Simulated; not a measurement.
# Tl2S3Cr2, r2SCAN: a self-consistent calculation at fixed positions

Program: an electronic-structure code (development build), plane waves with its own PAW datasets. The cell is a crystal's, with a point defect. It was generated, and needn't be a real material.

## Input

Lengths are in Å, energies in eV and positions fractional. Keys for the starting density, mixing and convergence are left out.

```yaml
crystal:
  lattice:
    - [5.347552, 3.095785, -0.026919]
    - [-1.719213, 2.986138, -0.067332]
    - [-1.709135, 0.840629, 7.423098]
  atoms:
    - { symbol: Tl, position: [0.089079, 0.679581, 0.444939] }
    - { symbol: Tl, position: [0.547631, 0.409395, 0.480013] }
    - { symbol: S, position: [0.203556, 0.395743, 0.186272] }
    - { symbol: S, position: [0.695147, 0.878297, 0.141193] }
    - { symbol: Cr, position: [0.019536, 0.879843, 0.03967] }
    - { symbol: Cr, position: [0.461094, 0.41185, 0.007566] }
    - { symbol: S, position: [0.78571, 0.660341, 0.86702] }
kpoints:
  mp_grid: { grid: [3, 5, 3], shift: [0.5, 0.5, 0.5] }
magnetization:
  spin_polarized: false
scf:
  occupations: { method: fermi_dirac, width: 0.0218 }
  lower_state_search: "off"
hamiltonian:
  pseudopotentials: { kind: paw }
  xc: r2scan
total_charge: -1
basis:
  ecutwfc: 500
```

## Result

- Free energy: -32388.7125 eV per cell, -4626.9589 eV per atom (its zero depends on the PAW datasets)
- Energy extrapolated to zero smearing: -32388.7030 eV per cell
- Valence electrons: 73
- k-points at the start of the run: 23
- Spin: not polarised

Electrons near each atom are the smooth valence density's integral over a sphere (radii in Å: Tl 1.40, S 1.32, Cr 1.40). The spheres may overlap, only waves up to 11 Å⁻¹ are summed, and the values aren't ionic charges.

| Atom | Electrons |
|---|---|
| Tl 1 | 11.41 |
| Tl 2 | 11.31 |
| S 3 | 5.85 |
| S 4 | 5.57 |
| Cr 5 | 14.11 |
| Cr 6 | 13.42 |
| S 7 | 5.55 |

Long-wave Fourier components of the smooth valence density, as its integral over the cell times exp(-iG·r), in electrons:

| h k l | d, Å | Re | Im |
|---|---|---|---|
| 0 0 1 | 7.448 | 12.2 | -14.1 |
| 1 0 0 | 6.114 | -0.01 | -2.36 |
| 1 0 -1 | 5.103 | 7.55 | 5.03 |
| 1 0 1 | 4.421 | -3.88 | -1.69 |
| 0 0 2 | 3.724 | 31.0 | -1.25 |
| 1 0 -2 | 3.408 | -2.48 | -2.95 |
| 0 1 0 | 3.384 | -13.0 | 7.50 |
| 0 1 1 | 3.328 | 8.64 | 1.28 |
| 2 0 0 | 3.057 | 19.7 | -10.2 |
| 1 1 0 | 2.999 | 14.5 | 22.9 |
| 1 0 2 | 2.993 | -4.13 | -3.76 |
| 2 0 -1 | 2.984 | 11.3 | 13.6 |
| 1 -1 -1 | 2.967 | 16.2 | 0.81 |
| 1 -1 0 | 2.924 | 16.9 | -15.9 |

This state isn't known to be the ground state.
